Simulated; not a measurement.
# Hf2Se4, a composed functional: a self-consistent calculation at fixed positions

Program: an electronic-structure code (development build), plane waves with its own PAW datasets. The cell is a known structure type with other elements put in, at an estimated volume. It was generated, and needn't be a real material.

## Input

Lengths are in Å, energies in eV and positions fractional. Keys for the starting density, mixing and convergence are left out.

```yaml
crystal:
  lattice:
    - [4.178815, 0.0, 0.0]
    - [2.089407, -8.216561, 0.0]
    - [0.0, 0.0, -4.139824]
  atoms:
    - { symbol: Hf, position: [0.106, 0.788, 0.75] }
    - { symbol: Hf, position: [0.894, 0.212, 0.25] }
    - { symbol: Se, position: [0.75, 0.5, 0.75] }
    - { symbol: Se, position: [0.25, 0.5, 0.25] }
    - { symbol: Se, position: [0.441, 0.118, 0.75] }
    - { symbol: Se, position: [0.559, 0.882, 0.25] }
kpoints:
  mp_grid: { grid: [5, 3, 4], shift: [0.0, 0.5, 0.0] }
magnetization:
  spin_polarized: false
scf:
  occupations: { method: fermi_dirac }
  lower_state_search: "off"
hamiltonian:
  pseudopotentials: { kind: paw }
  xc: { exchange: r2scan, correlation: pbe }
basis:
  ecutwfc: 500
```

## Result

- Free energy: -53373.5407 eV per cell, -8895.5901 eV per atom (its zero depends on the PAW datasets)
- Energy extrapolated to zero smearing: -53373.4569 eV per cell
- Valence electrons: 116
- k-points at the start of the run: 24
- Spin: not polarised

Electrons near each atom are the smooth valence density's integral over a sphere (radii in Å: Hf 1.40, Se 1.40). The spheres may overlap, only waves up to 11 Å⁻¹ are summed, and the values aren't ionic charges.

| Atom | Electrons |
|---|---|
| Hf 1 | 23.51 |
| Hf 2 | 23.51 |
| Se 3 | 14.92 |
| Se 4 | 14.92 |
| Se 5 | 15.07 |
| Se 6 | 15.07 |

Long-wave Fourier components of the smooth valence density, as the integral over the cell of the density times exp(-iG·r), in electrons:

| h k l | d, Å | Re | Im |
|---|---|---|---|
| 0 1 0 | 8.217 | 3.49 | 0.00 |
| 0 2 0 | 4.108 | -8.28 | 0.00 |
| 1 0 0 | 4.050 | 7.86 | 0.00 |
| 1 1 0 | 4.050 | 7.86 | 0.00 |
| 0 1 1 | 3.697 | -21.0 | 0.00 |
| 0 1 -1 | 3.697 | 21.0 | 0.00 |
| 1 2 0 | 3.322 | -25.5 | 0.00 |
| 1 -1 0 | 3.322 | -25.5 | 0.00 |
| 0 2 1 | 2.916 | 5.82 | 0.00 |
| 0 2 -1 | 2.916 | -5.82 | 0.00 |
| 1 0 1 | 2.895 | 7.27 | 0.00 |
| 1 0 -1 | 2.895 | -7.27 | 0.00 |
| 1 1 1 | 2.895 | -7.27 | 0.00 |
| 1 1 -1 | 2.895 | 7.27 | 0.00 |

This state isn't known to be the ground state.
